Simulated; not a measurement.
# Rh2O4H2, PBE: a self-consistent calculation at fixed positions

Program: an electronic-structure code (development build), plane waves with its own PAW datasets. The cell is a known structure type with other elements put in, then strained and with its atoms displaced. It was generated, and needn't be a real material.

## Input

Lengths are in Å, energies in eV and positions fractional. Keys for the starting density, mixing and convergence are left out.

```yaml
crystal:
  lattice:
    - [1.457178, 2.514102, -0.010427]
    - [-1.417148, 2.490991, 0.00228]
    - [-0.039189, -0.014507, 8.938974]
  atoms:
    - { symbol: Rh, position: [0.979059, 0.025433, 0.000495] }
    - { symbol: Rh, position: [0.998689, 0.002574, 0.499853] }
    - { symbol: O, position: [0.354551, 0.311377, 0.107555] }
    - { symbol: O, position: [0.642584, 0.670995, 0.604222] }
    - { symbol: O, position: [0.329398, 0.320031, 0.393341] }
    - { symbol: O, position: [0.657739, 0.667927, 0.892729] }
    - { symbol: H, position: [0.307852, 0.35159, 0.256032] }
    - { symbol: H, position: [0.633358, 0.667559, 0.751226] }
kpoints:
  mp_grid: { grid: [7, 7, 2], shift: [0.0, 0.5, 0.5] }
magnetization:
  spin_polarized: false
scf:
  occupations: { method: cold, width: 0.0678 }
  lower_state_search: "off"
hamiltonian:
  pseudopotentials: { kind: paw }
  xc: pbe
basis:
  ecutwfc: 420
```

## Result

- Free energy: -15100.9729 eV per cell, -1887.6216 eV per atom (its zero depends on the PAW datasets)
- Energy extrapolated to zero smearing: -15100.9729 eV per cell
- Valence electrons: 60
- k-points at the start of the run: 49
- Spin: not polarised

Electrons near each atom are the smooth valence density's integral over a sphere (radii in Å: Rh 1.40, O 0.95, H 0.66). The spheres may overlap, only waves up to 11 Å⁻¹ are summed, and the values aren't ionic charges.

| Atom | Electrons |
|---|---|
| Rh 1 | 17.77 |
| Rh 2 | 17.82 |
| O 3 | 5.91 |
| O 4 | 5.93 |
| O 5 | 5.94 |
| O 6 | 5.92 |
| H 7 | 0.71 |
| H 8 | 0.69 |

Long-wave Fourier components of the smooth valence density, as its integral over the cell times exp(-iG·r), in electrons:

| h k l | d, Å | Re | Im |
|---|---|---|---|
| 0 0 1 | 8.939 | -0.10 | -0.14 |
| 0 0 2 | 4.469 | 30.4 | 0.03 |
| 0 0 3 | 2.980 | -0.26 | -0.04 |
| 1 0 0 | 2.510 | 8.80 | 0.97 |
| 1 1 0 | 2.502 | 10.1 | -0.90 |
| 0 1 0 | 2.475 | 10.4 | -1.83 |
| 1 0 -1 | 2.422 | 8.19 | 1.78 |
| 1 1 -1 | 2.412 | -8.77 | -0.57 |
| 1 0 1 | 2.410 | -8.55 | 1.14 |
| 1 1 1 | 2.408 | 8.92 | 0.76 |
| 0 1 1 | 2.389 | -8.95 | -1.69 |
| 0 1 -1 | 2.382 | 8.95 | -0.94 |
| 0 0 4 | 2.235 | 3.97 | -0.29 |
| 1 0 -2 | 2.197 | 13.9 | 0.53 |

This state isn't known to be the ground state.
